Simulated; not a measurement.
# Sc4In4Ag8, r2SCAN: a self-consistent calculation at fixed positions

Program: an electronic-structure code (development build), plane waves with its own PAW datasets. The cell is a slab in vacuum. It was generated, and needn't be a real material.

## Input

Lengths are in Å, energies in eV and positions fractional. Keys for the starting density, mixing and convergence are left out.

```yaml
crystal:
  lattice:
    - [4.48086, 0.0, 0.0]
    - [-2.117521, -4.064117, 0.0]
    - [0.0, 0.0, 32.06391307]
  atoms:
    - { symbol: Sc, position: [0.208542, 0.772454, 0.36328939] }
    - { symbol: Sc, position: [0.915005, 0.072766, 0.48885583] }
    - { symbol: Sc, position: [0.55632, 0.332755, 0.60998236] }
    - { symbol: Sc, position: [0.253812, 0.639779, 0.73490447] }
    - { symbol: In, position: [0.909193, 0.109902, 0.29959401] }
    - { symbol: In, position: [0.54446, 0.380103, 0.42398887] }
    - { symbol: In, position: [0.208102, 0.671602, 0.54621198] }
    - { symbol: In, position: [0.89973, 0.984729, 0.67273038] }
    - { symbol: Ag, position: [0.552223, 0.429603, 0.33652288] }
    - { symbol: Ag, position: [0.247524, 0.738706, 0.45648166] }
    - { symbol: Ag, position: [0.897369, 0.027481, 0.57867799] }
    - { symbol: Ag, position: [0.58858, 0.316171, 0.70421229] }
    - { symbol: Ag, position: [0.220197, 0.795803, 0.26509553] }
    - { symbol: Ag, position: [0.881733, 0.04425, 0.39357294] }
    - { symbol: Ag, position: [0.551905, 0.380428, 0.51725536] }
    - { symbol: Ag, position: [0.239227, 0.68941, 0.63527885] }
kpoints:
  mp_grid: { grid: [5, 5, 1], shift: [0.0, 0.0, 0.0] }
magnetization:
  spin_polarized: false
scf:
  occupations: { method: fermi_dirac, width: 0.0444 }
  lower_state_search: "off"
hamiltonian:
  pseudopotentials: { kind: paw }
  xc: r2scan
efield:
  axis: 3
  dipole_correction: true
basis:
  ecutwfc: 500
```

## Result

- Free energy: -91841.8856 eV per cell, -5740.1178 eV per atom (its zero depends on the PAW datasets)
- Energy extrapolated to zero smearing: -91841.8665 eV per cell
- Valence electrons: 248
- k-points at the start of the run: 13
- Spin: not polarised

Electrons near each atom are the smooth valence density's integral over a sphere (radii in Å: Sc 1.40, In 1.40, Ag 1.40). The spheres may overlap, only waves up to 11 Å⁻¹ are summed, and the values aren't ionic charges.

| Atom | Electrons |
|---|---|
| Sc 1 | 9.60 |
| Sc 2 | 9.58 |
| Sc 3 | 9.57 |
| Sc 4 | 9.30 |
| In 5 | 11.50 |
| In 6 | 11.64 |
| In 7 | 11.68 |
| In 8 | 11.58 |
| Ag 9 | 18.23 |
| Ag 10 | 18.27 |
| Ag 11 | 18.28 |
| Ag 12 | 18.24 |
| Ag 13 | 17.97 |
| Ag 14 | 18.29 |
| Ag 15 | 18.32 |
| Ag 16 | 18.26 |

Long-wave Fourier components of the smooth valence density, as its integral over the cell times exp(-iG·r), in electrons:

| h k l | d, Å | Re | Im |
|---|---|---|---|
| 0 0 1 | 32.064 | -159 | -2.79 |
| 0 0 2 | 16.032 | 4.68 | -0.53 |
| 0 0 3 | 10.688 | 48.0 | 3.45 |
| 0 0 4 | 8.016 | -1.85 | -0.36 |
| 0 0 5 | 6.413 | -24.6 | -0.94 |
| 0 0 6 | 5.344 | -2.53 | -4.80 |
| 0 0 7 | 4.581 | 17.6 | 6.91 |
| 0 1 0 | 4.064 | 0.91 | 6.14 |
| 0 1 1 | 4.032 | 6.76 | -10.7 |
| 0 1 -1 | 4.032 | -8.50 | 10.9 |
| 0 0 8 | 4.008 | 4.51 | 1.55 |
| 1 0 0 | 3.974 | -3.99 | -12.0 |
| 1 0 1 | 3.944 | -3.22 | -5.36 |
| 1 0 -1 | 3.944 | 7.29 | 9.75 |

This state isn't known to be the ground state.
